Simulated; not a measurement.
# K4Ge4, a composed functional: a self-consistent calculation at fixed positions

Program: an electronic-structure code (development build), plane waves with its own PAW datasets. The cell is a known structure type with other elements put in, then strained and with its atoms displaced. It was generated, and needn't be a real material.

## Input

Lengths are in Å, energies in eV and positions fractional. Keys for the starting density, mixing and convergence are left out.

```yaml
crystal:
  lattice:
    - [6.501499, 0.049471, -0.014116]
    - [0.031514, 4.123866, -0.017284]
    - [-0.01507, -0.028967, 6.857031]
  atoms:
    - { symbol: K, position: [0.054767, 0.205944, 0.234559] }
    - { symbol: K, position: [0.461085, 0.771345, 0.688673] }
    - { symbol: K, position: [0.556894, 0.241349, 0.306999] }
    - { symbol: K, position: [0.96154, 0.769114, 0.790845] }
    - { symbol: Ge, position: [0.225178, 0.273741, 0.584536] }
    - { symbol: Ge, position: [0.265883, 0.740604, 0.092717] }
    - { symbol: Ge, position: [0.73642, 0.272597, 0.89997] }
    - { symbol: Ge, position: [0.787214, 0.77733, 0.436032] }
kpoints:
  mp_grid: { grid: [3, 5, 3], shift: [0.5, 0.0, 0.0] }
magnetization:
  spin_polarized: false
scf:
  occupations: { method: methfessel_paxton, width: 0.2231 }
  lower_state_search: "off"
hamiltonian:
  pseudopotentials: { kind: paw }
  xc: { exchange: { rpbe: 0.66, b88: 0.34 }, correlation: pbe }
basis:
  ecutwfc: 420
```

## Result

- Free energy: -23364.3857 eV per cell, -2920.5482 eV per atom (its zero depends on the PAW datasets)
- Energy extrapolated to zero smearing: -23364.3822 eV per cell
- Valence electrons: 92
- k-points at the start of the run: 23
- Spin: not polarised

Electrons near each atom are the smooth valence density's integral over a sphere (radii in Å: K 1.40, Ge 1.40). The spheres may overlap, only waves up to 11 Å⁻¹ are summed, and the values aren't ionic charges.

| Atom | Electrons |
|---|---|
| K 1 | 8.18 |
| K 2 | 8.18 |
| K 3 | 8.13 |
| K 4 | 8.21 |
| Ge 5 | 12.76 |
| Ge 6 | 12.68 |
| Ge 7 | 12.69 |
| Ge 8 | 12.80 |

Long-wave Fourier components of the smooth valence density, as its integral over the cell times exp(-iG·r), in electrons:

| h k l | d, Å | Re | Im |
|---|---|---|---|
| 0 0 1 | 6.857 | -4.73 | 1.69 |
| 1 0 0 | 6.501 | 2.64 | -0.10 |
| 1 0 -1 | 4.728 | 4.20 | -0.62 |
| 1 0 1 | 4.708 | -2.01 | -1.05 |
| 0 1 0 | 4.123 | 1.67 | 0.23 |
| 0 1 -1 | 3.547 | -1.80 | 3.06 |
| 0 1 1 | 3.521 | -2.37 | -1.93 |
| 1 1 0 | 3.506 | 2.04 | 2.80 |
| 1 -1 0 | 3.458 | 0.87 | 1.17 |
| 0 0 2 | 3.428 | 0.98 | 0.18 |
| 2 0 0 | 3.250 | -20.6 | -0.19 |
| 1 1 -1 | 3.134 | 31.0 | -1.06 |
| 1 1 1 | 3.110 | 32.8 | -5.56 |
| 1 -1 1 | 3.094 | -30.2 | -3.87 |

This state isn't known to be the ground state.
